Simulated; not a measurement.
# FeSi, PBE: a self-consistent calculation at fixed positions

Program: an electronic-structure code (development build), plane waves with its own PAW datasets. The system is an isolated atom, molecule or cluster in a periodic box.

## Input

Lengths are in Å, energies in eV and positions fractional. Keys for the starting density, mixing and convergence are left out.

```yaml
crystal:
  lattice:
    - [7.376332, 0.0, 0.0]
    - [0.0, 7.906357, 0.0]
    - [0.0, 0.0, 9.980533]
  atoms:
    - { symbol: Fe, position: [0.00826, 0.065978, 0.055044] }
    - { symbol: Si, position: [0.123509, 0.790305, 0.823638] }
kpoints:
  mp_grid: { grid: [1, 1, 1], shift: [0.0, 0.0, 0.0] }
magnetization:
  spin_polarized: false
scf:
  occupations: { method: fermi_dirac }
  lower_state_search: "off"
hamiltonian:
  pseudopotentials: { kind: paw }
  xc: pbe
basis:
  ecutwfc: 420
```

## Result

- Free energy: -5105.5965 eV per cell, -2552.7982 eV per atom (its zero depends on the PAW datasets)
- Energy extrapolated to zero smearing: -5105.2859 eV per cell
- Valence electrons: 20
- k-points at the start of the run: 1
- Spin: not polarised

Electrons near each atom are the smooth valence density's integral over a sphere (radii in Å: Fe 1.40, Si 1.40). The spheres may overlap, only waves up to 11 Å⁻¹ are summed, and the values aren't ionic charges.

| Atom | Electrons |
|---|---|
| Fe 1 | 14.80 |
| Si 2 | 2.52 |

Long-wave Fourier components of the smooth valence density, as its integral over the cell times exp(-iG·r), in electrons:

| h k l | d, Å | Re | Im |
|---|---|---|---|
| 0 0 1 | 9.980 | 16.1 | -2.06 |
| 0 1 0 | 7.906 | 14.7 | -2.86 |
| 1 0 0 | 7.376 | 17.2 | -3.01 |
| 0 1 1 | 6.197 | 8.63 | -8.03 |
| 0 1 -1 | 6.197 | 17.3 | -0.39 |
| 1 0 1 | 5.932 | 15.9 | -4.65 |
| 1 0 -1 | 5.932 | 13.0 | 1.45 |
| 1 1 0 | 5.394 | 14.8 | -4.98 |
| 1 -1 0 | 5.394 | 12.0 | 2.68 |
| 0 0 2 | 4.990 | 9.41 | -6.88 |
| 1 1 1 | 4.745 | 9.33 | -7.61 |
| 1 1 -1 | 4.745 | 15.5 | -2.89 |
| 1 -1 1 | 4.745 | 14.9 | -1.71 |
| 1 -1 -1 | 4.745 | 8.36 | 8.84 |

This state isn't known to be the ground state.
